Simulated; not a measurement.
# AuCrS2, r2SCAN: a self-consistent calculation at fixed positions

Program: an electronic-structure code (development build), plane waves with its own PAW datasets. The cell matches entry 1510099 of the Crystallography Open Database, at 1.000 times its volume per atom.

## Input

Lengths are in Å, energies in eV and positions fractional. Keys for the starting density, mixing and convergence are left out.

```yaml
crystal:
  lattice:
    - [1.740978, 3.015463, 0.0]
    - [-1.740978, 3.015463, 0.0]
    - [-1.740978, 1.005151, 7.153625]
  atoms:
    - { symbol: Au, position: [0.8327, 0.3346, 0.4982] }
    - { symbol: Cr, position: [0.3333, 0.3334, 0.9999] }
    - { symbol: S, position: [0.9403, 0.1194, 0.821] }
    - { symbol: S, position: [0.7253, 0.5494, 0.176] }
kpoints:
  mp_grid: { grid: [6, 6, 3], shift: [0.0, 0.0, 0.5] }
magnetization:
  spin_polarized: false
scf:
  occupations: { method: fermi_dirac }
  lower_state_search: "off"
hamiltonian:
  pseudopotentials: { kind: paw }
  xc: r2scan
basis:
  ecutwfc: 500
```

## Result

- Free energy: -18358.9461 eV per cell, -4589.7365 eV per atom (its zero depends on the PAW datasets)
- Energy extrapolated to zero smearing: -18358.8482 eV per cell
- Valence electrons: 45
- k-points at the start of the run: 34
- Spin: not polarised

Electrons near each atom are the smooth valence density's integral over a sphere (radii in Å: Au 1.40, Cr 1.40, S 1.32). The spheres may overlap, only waves up to 11 Å⁻¹ are summed, and the values aren't ionic charges.

| Atom | Electrons |
|---|---|
| Au 1 | 17.90 |
| Cr 2 | 13.55 |
| S 3 | 5.54 |
| S 4 | 5.56 |

Long-wave Fourier components of the smooth valence density, as its integral over the cell times exp(-iG·r), in electrons:

| h k l | d, Å | Re | Im |
|---|---|---|---|
| 0 0 1 | 7.154 | 0.06 | -0.14 |
| 0 0 2 | 3.577 | 19.6 | 0.24 |
| 1 0 0 | 2.986 | 3.10 | 5.48 |
| 1 1 0 | 2.986 | 3.10 | -5.48 |
| 0 1 1 | 2.986 | 3.11 | 5.48 |
| 0 1 0 | 2.903 | -10.9 | -18.6 |
| 1 0 -1 | 2.903 | -10.9 | -18.6 |
| 1 1 1 | 2.903 | -10.9 | 18.6 |
| 1 0 1 | 2.629 | -7.47 | -13.2 |
| 1 1 -1 | 2.629 | -7.47 | 13.2 |
| 0 1 2 | 2.629 | -7.48 | -13.2 |
| 0 1 -1 | 2.467 | -0.77 | -1.58 |
| 1 1 2 | 2.467 | -0.77 | 1.58 |
| 1 0 -2 | 2.467 | -0.77 | -1.58 |

This state isn't known to be the ground state.
